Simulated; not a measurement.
# NiBr2, r2SCAN: a self-consistent calculation at fixed positions

Program: an electronic-structure code (development build), plane waves with its own PAW datasets. The cell is a known structure type with other elements put in, then strained and with its atoms displaced. It was generated, and needn't be a real material.

## Input

Lengths are in Å, energies in eV and positions fractional. Keys for the starting density, mixing and convergence are left out.

```yaml
crystal:
  lattice:
    - [1.762177, 3.204784, 0.010438]
    - [-1.750939, 3.198296, 0.015674]
    - [-0.008708, 0.025072, 5.85626]
  atoms:
    - { symbol: Ni, position: [0.997474, 0.003508, 0.004318] }
    - { symbol: Br, position: [0.336613, 0.32337, 0.245812] }
    - { symbol: Br, position: [0.657672, 0.671595, 0.751023] }
kpoints:
  mp_grid: { grid: [6, 6, 3], shift: [0.0, 0.0, 0.0] }
magnetization:
  spin_polarized: false
scf:
  occupations: { method: fermi_dirac }
  lower_state_search: "off"
hamiltonian:
  pseudopotentials: { kind: paw }
  xc: r2scan
basis:
  ecutwfc: 500
```

## Result

- Free energy: -11431.9429 eV per cell, -3810.6476 eV per atom (its zero depends on the PAW datasets)
- Energy extrapolated to zero smearing: -11431.8542 eV per cell
- Valence electrons: 32
- k-points at the start of the run: 56
- Spin: not polarised

Electrons near each atom are the smooth valence density's integral over a sphere (radii in Å: Ni 1.38, Br 1.40). The spheres may overlap, only waves up to 11 Å⁻¹ are summed, and the values aren't ionic charges.

| Atom | Electrons |
|---|---|
| Ni 1 | 17.37 |
| Br 2 | 6.14 |
| Br 3 | 6.12 |

Long-wave Fourier components of the smooth valence density, as the integral over the cell of the density times exp(-iG·r), in electrons:

| h k l | d, Å | Re | Im |
|---|---|---|---|
| 0 0 1 | 5.856 | 16.6 | -0.43 |
| 1 1 0 | 3.201 | 10.7 | -0.19 |
| 1 0 0 | 3.085 | 10.5 | 0.16 |
| 0 1 0 | 3.075 | 11.0 | -0.35 |
| 0 0 2 | 2.928 | 7.99 | -0.84 |
| 1 1 1 | 2.819 | 17.4 | -0.26 |
| 1 1 -1 | 2.799 | 8.77 | 0.17 |
| 1 0 1 | 2.731 | 8.93 | -0.26 |
| 0 1 1 | 2.730 | 8.73 | -0.75 |
| 1 0 -1 | 2.728 | 16.8 | 0.59 |
| 0 1 -1 | 2.715 | 17.0 | 0.09 |
| 1 1 2 | 2.170 | 12.4 | -0.62 |
| 1 1 -2 | 2.152 | 12.2 | 0.55 |
| 0 1 2 | 2.128 | 11.9 | -0.82 |

This state isn't known to be the ground state. Spin polarisation was switched off, and a magnetic state may lie much lower.
